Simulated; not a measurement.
# O8Mg2Na4Si2, PBE: a self-consistent calculation at fixed positions

Program: an electronic-structure code (development build), plane waves with its own PAW datasets. The cell is strained, with displaced atoms. It was generated, and needn't be a real material.

## Input

Lengths are in Å, energies in eV and positions fractional. Keys for the starting density, mixing and convergence are left out.

```yaml
crystal:
  lattice:
    - [7.056948, 0.017039, -0.061255]
    - [0.013321, 5.460027, -0.020166]
    - [-0.043164, -0.019335, 5.261989]
  atoms:
    - { symbol: O, position: [0.719506, 0.593318, 0.438605] }
    - { symbol: O, position: [0.21595, 0.391222, 0.935579] }
    - { symbol: O, position: [0.277942, 0.713604, 0.303165] }
    - { symbol: O, position: [0.778196, 0.288621, 0.8155] }
    - { symbol: Mg, position: [0.999269, 0.184083, 0.999986] }
    - { symbol: Mg, position: [0.49825, 0.82146, 0.502185] }
    - { symbol: O, position: [0.940706, 0.208934, 0.352478] }
    - { symbol: O, position: [0.442878, 0.788344, 0.858142] }
    - { symbol: O, position: [0.55743, 0.1563, 0.430139] }
    - { symbol: O, position: [0.055717, 0.849895, 0.929845] }
    - { symbol: Na, position: [0.494702, 0.182004, 0.984788] }
    - { symbol: Na, position: [0.996085, 0.814634, 0.489625] }
    - { symbol: Na, position: [0.754099, 0.669185, 0.981513] }
    - { symbol: Na, position: [0.250283, 0.329521, 0.48493] }
    - { symbol: Si, position: [0.246118, 0.683024, 0.01396] }
    - { symbol: Si, position: [0.747929, 0.306762, 0.502817] }
kpoints:
  mp_grid: { grid: [3, 4, 4], shift: [0.0, 0.5, 0.5] }
magnetization:
  spin_polarized: false
scf:
  occupations: { method: fermi_dirac }
  lower_state_search: "off"
hamiltonian:
  pseudopotentials: { kind: paw }
  xc: pbe
basis:
  ecutwfc: 420
```

## Result

- Free energy: -15623.3167 eV per cell, -976.4573 eV per atom (its zero depends on the PAW datasets)
- Energy extrapolated to zero smearing: -15623.3167 eV per cell
- Valence electrons: 112
- k-points at the start of the run: 24
- Spin: not polarised

Electrons near each atom are the smooth valence density's integral over a sphere (radii in Å: O 0.95, Mg 1.40, Na 1.40, Si 1.40). The spheres may overlap, only waves up to 11 Å⁻¹ are summed, and the values aren't ionic charges.

| Atom | Electrons |
|---|---|
| O 1 | 5.85 |
| O 2 | 5.84 |
| O 3 | 5.93 |
| O 4 | 5.85 |
| Mg 5 | 10.18 |
| Mg 6 | 9.92 |
| O 7 | 5.83 |
| O 8 | 5.79 |
| O 9 | 5.87 |
| O 10 | 5.83 |
| Na 11 | 8.48 |
| Na 12 | 8.46 |
| Na 13 | 8.41 |
| Na 14 | 8.38 |
| Si 15 | 7.06 |
| Si 16 | 7.15 |

Long-wave Fourier components of the smooth valence density, as the integral over the cell of the density times exp(-iG·r), in electrons:

| h k l | d, Å | Re | Im |
|---|---|---|---|
| 1 0 0 | 7.056 | 0.37 | 0.06 |
| 0 1 0 | 5.460 | 1.56 | -0.68 |
| 0 0 1 | 5.261 | 0.53 | 0.22 |
| 1 1 0 | 4.328 | 0.76 | -5.72 |
| 1 -1 0 | 4.308 | -1.29 | 4.92 |
| 1 0 -1 | 4.252 | 10.0 | 1.56 |
| 1 0 1 | 4.184 | 4.14 | -3.07 |
| 0 1 -1 | 3.803 | 0.10 | -7.43 |
| 0 1 1 | 3.775 | 0.11 | -7.25 |
| 2 0 0 | 3.528 | 8.96 | 1.03 |
| 1 1 -1 | 3.369 | 0.74 | -0.60 |
| 1 -1 -1 | 3.341 | 0.79 | -1.04 |
| 1 -1 1 | 3.326 | 3.88 | -1.86 |
| 1 1 1 | 3.316 | 3.44 | -4.09 |

This state isn't known to be the ground state.
